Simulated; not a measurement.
# I6Rh4, PBE: a self-consistent calculation at fixed positions

Program: an electronic-structure code (development build), plane waves with its own PAW datasets. The cell is disordered. It was generated, and needn't be a real material.

## Input

Lengths are in Å, energies in eV and positions fractional. Keys for the starting density, mixing and convergence are left out.

```yaml
crystal:
  lattice:
    - [6.382273, 1.936852, 0.610652]
    - [-4.595604, 5.931166, -1.494925]
    - [-1.60635, -0.267514, 6.468934]
  atoms:
    - { symbol: I, position: [0.882268, 0.366459, 0.88705] }
    - { symbol: I, position: [0.089632, 0.125281, 0.666532] }
    - { symbol: I, position: [0.101364, 0.808067, 0.92226] }
    - { symbol: I, position: [0.289015, 0.555583, 0.235793] }
    - { symbol: Rh, position: [0.493022, 0.689956, 0.847807] }
    - { symbol: Rh, position: [0.539614, 0.384271, 0.536081] }
    - { symbol: Rh, position: [0.437831, 0.241155, 0.056139] }
    - { symbol: Rh, position: [0.796525, 0.811349, 0.293045] }
    - { symbol: I, position: [0.859061, 0.248874, 0.319539] }
    - { symbol: I, position: [0.318453, 0.951253, 0.386318] }
kpoints:
  mp_grid: { grid: [3, 3, 3], shift: [0.0, 0.5, 0.5] }
magnetization:
  spin_polarized: false
scf:
  occupations: { method: fermi_dirac }
  lower_state_search: "off"
hamiltonian:
  pseudopotentials: { kind: paw }
  xc: pbe
basis:
  ecutwfc: 420
```

## Result

- Free energy: -70676.6119 eV per cell, -7067.6612 eV per atom (its zero depends on the PAW datasets)
- Energy extrapolated to zero smearing: -70676.2508 eV per cell
- Valence electrons: 170
- k-points at the start of the run: 14
- Spin: not polarised

Electrons near each atom are the smooth valence density's integral over a sphere (radii in Å: I 1.40, Rh 1.40). The spheres may overlap, only waves up to 11 Å⁻¹ are summed, and the values aren't ionic charges.

| Atom | Electrons |
|---|---|
| I 1 | 15.01 |
| I 2 | 14.98 |
| I 3 | 14.99 |
| I 4 | 14.97 |
| Rh 5 | 15.67 |
| Rh 6 | 15.72 |
| Rh 7 | 15.74 |
| Rh 8 | 15.69 |
| I 9 | 15.01 |
| I 10 | 14.99 |

Long-wave Fourier components of the smooth valence density, as its integral over the cell times exp(-iG·r), in electrons:

| h k l | d, Å | Re | Im |
|---|---|---|---|
| 0 1 0 | 7.046 | -4.30 | -10.3 |
| 0 0 1 | 6.524 | 4.97 | -12.6 |
| 1 0 0 | 6.114 | -4.64 | -11.1 |
| 1 -1 0 | 5.862 | 6.37 | -7.38 |
| 0 1 -1 | 5.171 | -15.2 | 14.9 |
| 1 0 -1 | 4.969 | 0.47 | -12.1 |
| 1 -1 -1 | 4.514 | -18.4 | -8.45 |
| 0 1 1 | 4.478 | -8.36 | 7.78 |
| 1 -1 1 | 4.222 | -7.10 | 6.94 |
| 1 0 1 | 4.083 | 6.50 | 1.24 |
| 1 1 0 | 3.932 | 28.9 | -13.3 |
| 1 -2 0 | 3.734 | 17.5 | -29.7 |
| 1 1 -1 | 3.722 | -34.2 | 0.75 |
| 0 2 0 | 3.523 | -31.0 | 17.4 |

This state isn't known to be the ground state.
